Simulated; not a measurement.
# Re, PBE: a self-consistent calculation at fixed positions

Program: an electronic-structure code (development build), plane waves with its own PAW datasets. The system is an isolated atom, molecule or cluster in a periodic box.

## Input

Lengths are in Å, energies in eV and positions fractional. Keys for the starting density, mixing and convergence are left out.

```yaml
crystal:
  lattice:
    - [6.655232, 0.0, 0.0]
    - [0.0, 8.63641, 0.0]
    - [0.0, 0.0, 6.201453]
  atoms:
    - { symbol: Re, position: [0.446477, 0.152646, 0.010822] }
kpoints:
  mp_grid: { grid: [1, 1, 1], shift: [0.0, 0.0, 0.0] }
magnetization:
  spin_polarized: false
scf:
  occupations: { method: fermi_dirac }
  lower_state_search: "off"
hamiltonian:
  pseudopotentials: { kind: paw }
  xc: pbe
basis:
  ecutwfc: 420
```

## Result

- Free energy: -10857.4605 eV per cell, -10857.4605 eV per atom (its zero depends on the PAW datasets)
- Energy extrapolated to zero smearing: -10857.1135 eV per cell
- Valence electrons: 15
- k-points at the start of the run: 1
- Spin: not polarised

Electrons near each atom are the smooth valence density's integral over a sphere (radii in Å: Re 1.40). The spheres may overlap, only waves up to 11 Å⁻¹ are summed, and the values aren't ionic charges.

| Atom | Electrons |
|---|---|
| Re 1 | 12.85 |

Long-wave Fourier components of the smooth valence density, as its integral over the cell times exp(-iG·r), in electrons:

| h k l | d, Å | Re | Im |
|---|---|---|---|
| 0 1 0 | 8.636 | 7.87 | -11.2 |
| 1 0 0 | 6.655 | -12.2 | -4.26 |
| 0 0 1 | 6.202 | 12.6 | -0.86 |
| 1 1 0 | 5.272 | -9.68 | 6.95 |
| 1 -1 0 | 5.272 | -3.24 | -11.5 |
| 0 1 1 | 5.037 | 6.04 | -9.99 |
| 0 1 -1 | 5.037 | 7.34 | -9.08 |
| 1 0 1 | 4.537 | -10.7 | -2.93 |
| 1 0 -1 | 4.537 | -10.2 | -4.35 |
| 0 2 0 | 4.318 | -3.69 | -10.2 |
| 1 1 1 | 4.016 | -7.94 | 6.57 |
| 1 1 -1 | 4.016 | -8.76 | 5.43 |
| 1 -1 1 | 4.016 | -3.47 | -9.70 |
| 1 -1 -1 | 4.016 | -2.12 | -10.1 |

This state isn't known to be the ground state.
